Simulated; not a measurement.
# Ce2Os4, r2SCAN: a self-consistent calculation at fixed positions

Program: an electronic-structure code (development build), plane waves with its own PAW datasets. The cell matches entry 1524182 of the Crystallography Open Database, at 1.012 times its volume per atom.

## Input

Lengths are in Å, energies in eV and positions fractional. Keys for the starting density, mixing and convergence are left out.

```yaml
crystal:
  lattice:
    - [0.0, 3.803003, 3.803003]
    - [3.803003, 0.0, 3.803003]
    - [3.803003, 3.803003, 0.0]
  atoms:
    - { symbol: Ce, position: [0.0, 0.0, 0.0], spin: 1.0 }
    - { symbol: Ce, position: [0.25, 0.25, 0.25], spin: -1.0 }
    - { symbol: Os, position: [0.625, 0.625, 0.625], spin: 2.0 }
    - { symbol: Os, position: [0.125, 0.625, 0.625], spin: -2.0 }
    - { symbol: Os, position: [0.625, 0.625, 0.125], spin: 2.0 }
    - { symbol: Os, position: [0.625, 0.125, 0.625], spin: -2.0 }
kpoints:
  mp_grid: { grid: [4, 4, 4], shift: [0.0, 0.0, 0.0] }
magnetization:
  spin_polarized: true
scf:
  occupations: { method: methfessel_paxton, width: 0.0829 }
hamiltonian:
  pseudopotentials: { kind: paw }
  xc: r2scan
basis:
  ecutwfc: 500
```

## Result

- Free energy: -58771.2855 eV per cell, -9795.2142 eV per atom (its zero depends on the PAW datasets)
- Energy extrapolated to zero smearing: -58771.2871 eV per cell
- Valence electrons: 88
- k-points at the start of the run: 18
- Spin: collinear
- Total spin moment of the cell: about 0.5 μB

Electrons near each atom are the smooth valence density's integral over a sphere (radii in Å: Ce 1.40, Os 1.40). The spheres may overlap, only waves up to 11 Å⁻¹ are summed, and the values aren't ionic charges. The spin moments are the program's own, from other spheres that don't overlap.

| Atom | Electrons | Spin moment, μB |
|---|---|---|
| Ce 1 | 9.47 | 0.28 |
| Ce 2 | 9.47 | 0.28 |
| Os 3 | 15.02 | -0.06 |
| Os 4 | 15.02 | -0.06 |
| Os 5 | 15.02 | -0.06 |
| Os 6 | 15.02 | -0.06 |

Long-wave Fourier components of the smooth valence density, as its integral over the cell times exp(-iG·r), in electrons:

| h k l | d, Å | Re | Im |
|---|---|---|---|
| 0 1 0 | 4.391 | -9.76 | 9.76 |
| 1 0 0 | 4.391 | -9.76 | 9.76 |
| 1 1 1 | 4.391 | -9.76 | -9.76 |
| 0 0 1 | 4.391 | -9.76 | 9.76 |
| 1 -1 0 | 2.689 | 7.13 | 0.00 |
| 1 2 1 | 2.689 | 7.13 | 0.00 |
| 2 1 1 | 2.689 | 7.13 | 0.00 |
| 0 1 -1 | 2.689 | 7.13 | 0.00 |
| 1 0 -1 | 2.689 | 7.13 | 0.00 |
| 1 1 2 | 2.689 | 7.13 | 0.00 |
| 0 2 1 | 2.293 | 11.6 | 11.6 |
| 1 -1 1 | 2.293 | 11.6 | -11.6 |
| 1 -1 -1 | 2.293 | 11.6 | 11.6 |
| 2 0 1 | 2.293 | 11.6 | 11.6 |

This state isn't known to be the ground state. An open f shell has many self-consistent states, and a run often ends in a higher one.
